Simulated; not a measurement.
# Hg2Cs4Se4, r2SCAN: a self-consistent calculation at fixed positions

Program: an electronic-structure code (development build), plane waves with its own PAW datasets. The cell is strained, with displaced atoms. It was generated, and needn't be a real material.

## Input

Lengths are in Å, energies in eV and positions fractional. Keys for the starting density, mixing and convergence are left out.

```yaml
crystal:
  lattice:
    - [8.204789, -0.020127, -0.027514]
    - [-0.025403, 10.368598, -0.022335]
    - [-0.015837, -0.010186, 4.742477]
  atoms:
    - { symbol: Hg, position: [0.51668, 0.520146, 0.991778] }
    - { symbol: Hg, position: [0.987963, 0.025533, 0.015971] }
    - { symbol: Cs, position: [0.327391, 0.883351, 0.483466] }
    - { symbol: Cs, position: [0.619722, 0.190624, 0.487695] }
    - { symbol: Cs, position: [0.892378, 0.702613, 0.566449] }
    - { symbol: Cs, position: [0.097468, 0.315213, 0.502472] }
    - { symbol: Se, position: [0.205806, 0.59885, 0.033803] }
    - { symbol: Se, position: [0.750649, 0.415538, 0.004564] }
    - { symbol: Se, position: [0.717523, 0.915085, 0.928986] }
    - { symbol: Se, position: [0.259939, 0.077846, 0.018649] }
kpoints:
  mp_grid: { grid: [3, 2, 4], shift: [0.0, 0.0, 0.0] }
magnetization:
  spin_polarized: false
scf:
  occupations: { method: fermi_dirac, width: 0.0492 }
  lower_state_search: "off"
hamiltonian:
  pseudopotentials: { kind: paw }
  xc: r2scan
basis:
  ecutwfc: 500
```

## Result

- Free energy: -72320.3317 eV per cell, -7232.0332 eV per atom (its zero depends on the PAW datasets)
- Energy extrapolated to zero smearing: -72320.3317 eV per cell
- Valence electrons: 140
- k-points at the start of the run: 14
- Spin: not polarised

Electrons near each atom are the smooth valence density's integral over a sphere (radii in Å: Hg 1.40, Cs 1.40, Se 1.40). The spheres may overlap, only waves up to 11 Å⁻¹ are summed, and the values aren't ionic charges.

| Atom | Electrons |
|---|---|
| Hg 1 | 18.73 |
| Hg 2 | 18.75 |
| Cs 3 | 6.72 |
| Cs 4 | 6.68 |
| Cs 5 | 6.70 |
| Cs 6 | 6.69 |
| Se 7 | 14.91 |
| Se 8 | 15.29 |
| Se 9 | 15.01 |
| Se 10 | 15.25 |

Long-wave Fourier components of the smooth valence density, as its integral over the cell times exp(-iG·r), in electrons:

| h k l | d, Å | Re | Im |
|---|---|---|---|
| 0 1 0 | 10.368 | 4.22 | -0.55 |
| 1 0 0 | 8.205 | 3.25 | 2.45 |
| 1 -1 0 | 6.449 | 18.1 | -3.30 |
| 1 1 0 | 6.418 | 22.5 | -5.98 |
| 0 2 0 | 5.184 | 45.5 | -7.03 |
| 0 0 1 | 4.742 | 63.7 | 1.55 |
| 1 -2 0 | 4.392 | 30.1 | 5.46 |
| 1 2 0 | 4.373 | -39.1 | -4.84 |
| 0 1 -1 | 4.320 | 2.06 | -0.91 |
| 0 1 1 | 4.306 | -6.79 | 4.31 |
| 1 0 -1 | 4.118 | 9.27 | 5.02 |
| 2 0 0 | 4.102 | -18.9 | -11.9 |
| 1 0 1 | 4.094 | -11.8 | 1.08 |
| 1 1 -1 | 3.829 | 33.8 | 0.48 |

This state isn't known to be the ground state.
